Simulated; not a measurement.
# Cu2S4, PBE: a self-consistent calculation at fixed positions

Program: an electronic-structure code (development build), plane waves with its own PAW datasets. The cell is a known structure type with other elements put in, at an estimated volume. It was generated, and needn't be a real material.

## Input

Lengths are in Å, energies in eV and positions fractional. Keys for the starting density, mixing and convergence are left out.

```yaml
crystal:
  lattice:
    - [6.74199066, 0.0, 0.0]
    - [-1.68549817, 2.91937105, 0.0]
    - [0.0, 0.0, 5.85291533]
  atoms:
    - { symbol: Cu, position: [0.0, 0.0, 0.0] }
    - { symbol: Cu, position: [0.5, 0.0, 0.0] }
    - { symbol: S, position: [0.166665, 0.66667, 0.2491] }
    - { symbol: S, position: [0.666665, 0.66667, 0.2491] }
    - { symbol: S, position: [0.333335, 0.33333, 0.7509] }
    - { symbol: S, position: [0.833335, 0.33333, 0.7509] }
kpoints:
  mp_grid: { grid: [3, 6, 3], shift: [0.5, 0.0, 0.5] }
magnetization:
  spin_polarized: false
scf:
  occupations: { method: fermi_dirac, width: 0.059 }
hamiltonian:
  pseudopotentials: { kind: paw }
  xc: pbe
basis:
  ecutwfc: 420
```

## Result

- Free energy: -16856.6209 eV per cell, -2809.4368 eV per atom (its zero depends on the PAW datasets)
- Energy extrapolated to zero smearing: -16856.5828 eV per cell
- Valence electrons: 62
- k-points at the start of the run: 20
- Spin: not polarised

Electrons near each atom are the smooth valence density's integral over a sphere (radii in Å: Cu 1.40, S 1.32). The spheres may overlap, only waves up to 11 Å⁻¹ are summed, and the values aren't ionic charges.

| Atom | Electrons |
|---|---|
| Cu 1 | 18.61 |
| Cu 2 | 18.61 |
| S 3 | 5.09 |
| S 4 | 5.09 |
| S 5 | 5.09 |
| S 6 | 5.09 |

Long-wave Fourier components of the smooth valence density, as the integral over the cell of the density times exp(-iG·r), in electrons:

| h k l | d, Å | Re | Im |
|---|---|---|---|
| 0 0 1 | 5.853 | 35.0 | 0.00 |
| 0 0 2 | 2.926 | 19.0 | 0.00 |
| 0 1 0 | 2.919 | 23.7 | 0.00 |
| 2 -1 0 | 2.919 | 23.7 | 0.00 |
| 2 0 0 | 2.919 | 23.7 | 0.00 |
| 0 1 1 | 2.612 | 33.6 | 0.00 |
| 0 1 -1 | 2.612 | 20.3 | 0.00 |
| 2 -1 1 | 2.612 | 33.6 | 0.00 |
| 2 -1 -1 | 2.612 | 20.3 | 0.00 |
| 2 0 1 | 2.612 | 20.3 | 0.00 |
| 2 0 -1 | 2.612 | 33.6 | 0.00 |
| 2 -1 2 | 2.067 | 25.1 | 0.00 |
| 2 -1 -2 | 2.067 | 24.9 | 0.00 |
| 0 1 2 | 2.067 | 25.1 | 0.00 |

This state isn't known to be the ground state.
